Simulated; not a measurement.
# AuSbBi, a composed functional: a self-consistent calculation at fixed positions

Program: an electronic-structure code (development build), plane waves with its own PAW datasets. The cell is a known structure type with other elements put in, then strained and with its atoms displaced. It was generated, and needn't be a real material.

## Input

Lengths are in Å, energies in eV and positions fractional. Keys for the starting density, mixing and convergence are left out.

```yaml
crystal:
  lattice:
    - [-0.003361, 3.349727, 3.412962]
    - [3.408379, -0.043101, 3.452702]
    - [3.448726, 3.429814, -0.083448]
  atoms:
    - { symbol: Au, position: [0.551094, 0.476299, 0.477836] }
    - { symbol: Sb, position: [0.027938, 0.993119, 0.021985] }
    - { symbol: Bi, position: [0.256781, 0.247735, 0.2895] }
kpoints:
  mp_grid: { grid: [5, 5, 5], shift: [0.5, 0.0, 0.0] }
magnetization:
  spin_polarized: false
scf:
  occupations: { method: fermi_dirac }
  lower_state_search: "off"
hamiltonian:
  pseudopotentials: { kind: paw }
  xc: { exchange: r2scan, correlation: pbe }
basis:
  ecutwfc: 500
```

## Result

- Free energy: -32068.1430 eV per cell, -10689.3810 eV per atom (its zero depends on the PAW datasets)
- Energy extrapolated to zero smearing: -32068.1247 eV per cell
- Valence electrons: 49
- k-points at the start of the run: 63
- Spin: not polarised

Electrons near each atom are the smooth valence density's integral over a sphere (radii in Å: Au 1.40, Sb 1.40, Bi 1.40). The spheres may overlap, only waves up to 11 Å⁻¹ are summed, and the values aren't ionic charges.

| Atom | Electrons |
|---|---|
| Au 1 | 17.85 |
| Sb 2 | 13.07 |
| Bi 3 | 12.90 |

Long-wave Fourier components of the smooth valence density, as its integral over the cell times exp(-iG·r), in electrons:

| h k l | d, Å | Re | Im |
|---|---|---|---|
| 0 0 1 | 4.048 | -6.01 | -13.4 |
| 0 1 0 | 3.986 | -3.24 | -11.7 |
| 1 0 0 | 3.925 | -3.39 | -7.32 |
| 1 1 1 | 3.920 | -1.18 | 7.19 |
| 1 1 0 | 3.473 | 13.7 | -3.31 |
| 0 1 1 | 3.430 | 13.6 | 4.89 |
| 1 0 1 | 3.410 | 13.5 | -2.81 |
| 0 1 -1 | 2.478 | 23.0 | 3.05 |
| 1 0 -1 | 2.455 | 21.9 | -3.28 |
| 1 1 2 | 2.431 | 21.3 | -4.91 |
| 1 2 1 | 2.425 | 22.2 | -2.10 |
| 1 -1 0 | 2.405 | 21.3 | -6.13 |
| 2 1 1 | 2.391 | 20.7 | -8.14 |
| 1 1 -1 | 2.119 | -0.10 | -2.29 |

This state isn't known to be the ground state.
